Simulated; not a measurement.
# WC, LDA: a self-consistent calculation at fixed positions

Program: an electronic-structure code (development build), plane waves with its own PAW datasets. The cell matches entry 2102286 of the Crystallography Open Database, at 0.973 times its volume per atom.

## Input

Lengths are in Å, energies in eV and positions fractional. Keys for the starting density, mixing and convergence are left out.

```yaml
crystal:
  lattice:
    - [2.87421838, 0.0, 0.0]
    - [-1.43710919, 2.48914961, 0.0]
    - [0.0, 0.0, 2.80357174]
  atoms:
    - { symbol: W, position: [0.0, 0.0, 0.0] }
    - { symbol: C, position: [0.66667, 0.33333, 0.5] }
kpoints:
  mp_grid: { grid: [7, 7, 6], shift: [0.0, 0.0, 0.0] }
magnetization:
  spin_polarized: false
scf:
  occupations: { method: fermi_dirac }
  lower_state_search: "off"
hamiltonian:
  pseudopotentials: { kind: paw }
  xc: lda
basis:
  ecutwfc: 420
```

## Result

- Free energy: -10373.3325 eV per cell, -5186.6662 eV per atom (its zero depends on the PAW datasets)
- Energy extrapolated to zero smearing: -10373.3252 eV per cell
- Valence electrons: 18
- k-points at the start of the run: 32
- Spin: not polarised

Electrons near each atom are the smooth valence density's integral over a sphere (radii in Å: W 1.40, C 1.06). The spheres may overlap, only waves up to 11 Å⁻¹ are summed, and the values aren't ionic charges.

| Atom | Electrons |
|---|---|
| W 1 | 13.16 |
| C 2 | 4.15 |

Long-wave Fourier components of the smooth valence density, as its integral over the cell times exp(-iG·r), in electrons:

| h k l | d, Å | Re | Im |
|---|---|---|---|
| 0 0 1 | 2.804 | 4.57 | 0.00 |
| 0 1 0 | 2.489 | 4.79 | -1.60 |
| 1 0 0 | 2.489 | 4.79 | 1.60 |
| 1 -1 0 | 2.489 | 4.79 | -1.60 |
| 0 1 1 | 1.861 | 3.82 | 0.90 |
| 0 1 -1 | 1.861 | 3.82 | 0.90 |
| 1 0 1 | 1.861 | 3.82 | -0.90 |
| 1 0 -1 | 1.861 | 3.82 | -0.90 |
| 1 -1 1 | 1.861 | 3.82 | 0.90 |
| 1 -1 -1 | 1.861 | 3.82 | 0.90 |
| 1 1 0 | 1.437 | 1.97 | 0.00 |
| 1 -2 0 | 1.437 | 1.97 | 0.00 |
| 2 -1 0 | 1.437 | 1.97 | 0.00 |
| 0 0 2 | 1.402 | 1.77 | 0.00 |

This state isn't known to be the ground state.
